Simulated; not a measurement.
# Bi2Cd2Li2S4, a composed functional: a self-consistent calculation at fixed positions

Program: an electronic-structure code (development build), plane waves with its own PAW datasets. The cell is a known structure type with other elements put in, at an estimated volume. It was generated, and needn't be a real material.

## Input

Lengths are in Å, energies in eV and positions fractional. Keys for the starting density, mixing and convergence are left out.

```yaml
crystal:
  lattice:
    - [0.0, 3.769296, 0.0]
    - [6.140842, -1.884648, 0.0]
    - [0.140764, 0.0, -9.164102]
  atoms:
    - { symbol: Bi, position: [0.28679, 0.57358, 0.31286] }
    - { symbol: Bi, position: [0.71321, 0.42642, 0.68714] }
    - { symbol: Cd, position: [0.0, 0.0, 0.5] }
    - { symbol: Cd, position: [0.0, 0.0, 0.0] }
    - { symbol: Li, position: [0.36088, 0.72176, 0.9234] }
    - { symbol: Li, position: [0.63912, 0.27824, 0.0766] }
    - { symbol: S, position: [0.92128, 0.84256, 0.25835] }
    - { symbol: S, position: [0.07872, 0.15744, 0.74165] }
    - { symbol: S, position: [0.35803, 0.71606, 0.55798] }
    - { symbol: S, position: [0.64197, 0.28394, 0.44202] }
kpoints:
  mp_grid: { grid: [5, 3, 2], shift: [0.5, 0.0, 0.0] }
magnetization:
  spin_polarized: false
scf:
  occupations: { method: fermi_dirac, width: 0.0111 }
  lower_state_search: "off"
hamiltonian:
  pseudopotentials: { kind: paw }
  xc: { exchange: r2scan, correlation: pbe }
basis:
  ecutwfc: 500
```

## Result

- Free energy: -45388.7421 eV per cell, -4538.8742 eV per atom (its zero depends on the PAW datasets)
- Energy extrapolated to zero smearing: -45388.7414 eV per cell
- Valence electrons: 100
- k-points at the start of the run: 16
- Spin: not polarised

Electrons near each atom are the smooth valence density's integral over a sphere (radii in Å: Bi 1.40, Cd 1.40, Li 1.40, S 1.32). The spheres may overlap, only waves up to 11 Å⁻¹ are summed, and the values aren't ionic charges.

| Atom | Electrons |
|---|---|
| Bi 1 | 12.87 |
| Bi 2 | 12.87 |
| Cd 3 | 18.92 |
| Cd 4 | 18.83 |
| Li 5 | 2.52 |
| Li 6 | 2.52 |
| S 7 | 5.57 |
| S 8 | 5.57 |
| S 9 | 5.57 |
| S 10 | 5.57 |

Long-wave Fourier components of the smooth valence density, as its integral over the cell times exp(-iG·r), in electrons:

| h k l | d, Å | Re | Im |
|---|---|---|---|
| 0 0 1 | 9.164 | -16.5 | 0.00 |
| 0 1 0 | 6.140 | 16.1 | 0.00 |
| 0 1 1 | 5.138 | 20.7 | 0.00 |
| 0 1 -1 | 5.065 | -2.88 | 0.00 |
| 0 0 2 | 4.582 | 18.3 | 0.00 |
| 0 1 2 | 3.700 | 31.7 | 0.00 |
| 0 1 -2 | 3.646 | 42.0 | 0.00 |
| 1 0 0 | 3.603 | 24.9 | 0.00 |
| 1 -1 0 | 3.603 | 24.9 | 0.00 |
| 1 0 1 | 3.359 | -6.95 | 0.00 |
| 1 -1 -1 | 3.359 | -6.96 | 0.00 |
| 1 0 -1 | 3.348 | 12.5 | 0.00 |
| 1 -1 1 | 3.348 | 12.5 | 0.00 |
| 0 2 0 | 3.070 | 26.4 | 0.00 |

This state isn't known to be the ground state.
